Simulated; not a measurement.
# S8CuCoMo4, PBE: a self-consistent calculation at fixed positions

Program: an electronic-structure code (development build), plane waves with its own PAW datasets. The cell is a known structure type with other elements put in, then strained and with its atoms displaced. It was generated, and needn't be a real material.

## Input

Lengths are in Å, energies in eV and positions fractional. Keys for the starting density, mixing and convergence are left out.

```yaml
crystal:
  lattice:
    - [0.016164, 4.944934, 5.02417]
    - [5.038491, 0.01187, 5.028465]
    - [5.084693, 4.99543, -0.034332]
  atoms:
    - { symbol: S, position: [0.627986, 0.604157, 0.621454] }
    - { symbol: S, position: [0.163767, 0.599595, 0.629093] }
    - { symbol: S, position: [0.621961, 0.617054, 0.174167] }
    - { symbol: S, position: [0.606652, 0.152179, 0.610444] }
    - { symbol: S, position: [0.139756, 0.135761, 0.127234] }
    - { symbol: S, position: [0.617888, 0.105098, 0.156402] }
    - { symbol: S, position: [0.116239, 0.153354, 0.60979] }
    - { symbol: S, position: [0.149453, 0.60969, 0.121035] }
    - { symbol: Cu, position: [0.769457, 0.729188, 0.730273] }
    - { symbol: Co, position: [0.031664, 0.975455, 0.990133] }
    - { symbol: Mo, position: [0.404607, 0.341102, 0.376839] }
    - { symbol: Mo, position: [0.875746, 0.385813, 0.350783] }
    - { symbol: Mo, position: [0.362994, 0.378521, 0.9002] }
    - { symbol: Mo, position: [0.35604, 0.882781, 0.376136] }
kpoints:
  mp_grid: { grid: [3, 3, 3], shift: [0.5, 0.5, 0.5] }
magnetization:
  spin_polarized: false
scf:
  occupations: { method: fermi_dirac }
  lower_state_search: "off"
hamiltonian:
  pseudopotentials: { kind: paw }
  xc: pbe
basis:
  ecutwfc: 420
```

## Result

- Free energy: -38796.5617 eV per cell, -2771.1830 eV per atom (its zero depends on the PAW datasets)
- Energy extrapolated to zero smearing: -38796.3805 eV per cell
- Valence electrons: 140
- k-points at the start of the run: 14
- Spin: not polarised

Electrons near each atom are the smooth valence density's integral over a sphere (radii in Å: S 1.32, Cu 1.40, Co 1.39, Mo 1.40). The spheres may overlap, only waves up to 11 Å⁻¹ are summed, and the values aren't ionic charges.

| Atom | Electrons |
|---|---|
| S 1 | 5.53 |
| S 2 | 5.57 |
| S 3 | 5.70 |
| S 4 | 5.60 |
| S 5 | 5.66 |
| S 6 | 5.54 |
| S 7 | 5.51 |
| S 8 | 5.69 |
| Cu 9 | 18.61 |
| Co 10 | 16.80 |
| Mo 11 | 12.91 |
| Mo 12 | 12.89 |
| Mo 13 | 12.81 |
| Mo 14 | 12.74 |

Long-wave Fourier components of the smooth valence density, as its integral over the cell times exp(-iG·r), in electrons:

| h k l | d, Å | Re | Im |
|---|---|---|---|
| 0 0 1 | 5.847 | -3.31 | -2.66 |
| 1 1 1 | 5.794 | -0.40 | 1.07 |
| 0 1 0 | 5.776 | -4.34 | -0.35 |
| 1 0 0 | 5.769 | -0.93 | -3.91 |
| 0 1 1 | 5.053 | -5.62 | -1.25 |
| 1 1 0 | 5.043 | -3.25 | -0.75 |
| 1 0 1 | 4.964 | 1.87 | -2.53 |
| 1 0 -1 | 3.580 | 28.6 | -10.4 |
| 1 1 2 | 3.563 | 29.0 | 10.8 |
| 1 2 1 | 3.559 | 28.6 | 2.50 |
| 0 1 -1 | 3.551 | 28.8 | 2.78 |
| 2 1 1 | 3.524 | 28.9 | 0.77 |
| 1 -1 0 | 3.519 | 27.4 | -11.7 |
| 0 1 2 | 3.059 | 28.3 | -19.7 |

This state isn't known to be the ground state.
